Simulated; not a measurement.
# Sb2Cd2Br2S4, r2SCAN: a self-consistent calculation at fixed positions

Program: an electronic-structure code (development build), plane waves with its own PAW datasets. The cell is strained, with displaced atoms. It was generated, and needn't be a real material.

## Input

Lengths are in Å, energies in eV and positions fractional. Keys for the starting density, mixing and convergence are left out.

```yaml
crystal:
  lattice:
    - [-0.013514, 3.989502, -0.015236]
    - [6.646519, -2.016991, -0.032864]
    - [0.252536, 0.036794, -9.981311]
  atoms:
    - { symbol: Sb, position: [0.351863, 0.577461, 0.316669] }
    - { symbol: Sb, position: [0.735611, 0.404384, 0.717603] }
    - { symbol: Cd, position: [0.998977, 0.996141, 0.994835] }
    - { symbol: Cd, position: [0.953026, 0.981688, 0.505442] }
    - { symbol: Br, position: [0.340042, 0.735686, 0.909484] }
    - { symbol: Br, position: [0.630291, 0.272078, 0.087245] }
    - { symbol: S, position: [0.328349, 0.74187, 0.551588] }
    - { symbol: S, position: [0.609944, 0.292915, 0.439019] }
    - { symbol: S, position: [0.904775, 0.876948, 0.257831] }
    - { symbol: S, position: [0.11548, 0.180951, 0.737499] }
kpoints:
  mp_grid: { grid: [5, 3, 2], shift: [0.0, 0.5, 0.0] }
magnetization:
  spin_polarized: false
scf:
  occupations: { method: fermi_dirac }
  lower_state_search: "off"
hamiltonian:
  pseudopotentials: { kind: paw }
  xc: r2scan
basis:
  ecutwfc: 500
```

## Result

- Free energy: -38748.6961 eV per cell, -3874.8696 eV per atom (its zero depends on the PAW datasets)
- Energy extrapolated to zero smearing: -38748.6948 eV per cell
- Valence electrons: 108
- k-points at the start of the run: 16
- Spin: not polarised

Electrons near each atom are the smooth valence density's integral over a sphere (radii in Å: Sb 1.40, Cd 1.40, Br 1.40, S 1.32). The spheres may overlap, only waves up to 11 Å⁻¹ are summed, and the values aren't ionic charges.

| Atom | Electrons |
|---|---|
| Sb 1 | 12.77 |
| Sb 2 | 12.83 |
| Cd 3 | 18.51 |
| Cd 4 | 18.65 |
| Br 5 | 6.08 |
| Br 6 | 6.05 |
| S 7 | 5.27 |
| S 8 | 5.15 |
| S 9 | 5.25 |
| S 10 | 5.38 |

Long-wave Fourier components of the smooth valence density, as the integral over the cell of the density times exp(-iG·r), in electrons:

| h k l | d, Å | Re | Im |
|---|---|---|---|
| 0 0 1 | 9.979 | -8.73 | 1.88 |
| 0 1 0 | 6.636 | 16.7 | 0.50 |
| 0 1 1 | 5.608 | 17.2 | -2.44 |
| 0 1 -1 | 5.448 | -3.96 | -2.84 |
| 0 0 2 | 4.990 | 17.5 | 4.26 |
| 0 1 2 | 4.050 | 30.3 | 1.35 |
| 0 1 -2 | 3.929 | 48.9 | 9.04 |
| 1 -1 0 | 3.828 | 23.4 | 2.39 |
| 1 0 0 | 3.813 | 19.1 | 4.81 |
| 1 0 1 | 3.582 | -5.22 | 3.53 |
| 1 -1 -1 | 3.576 | -11.4 | 1.47 |
| 1 -1 1 | 3.572 | 10.6 | -10.7 |
| 1 0 -1 | 3.543 | 10.9 | -8.27 |
| 0 0 3 | 3.326 | 11.9 | -2.13 |

This state isn't known to be the ground state.
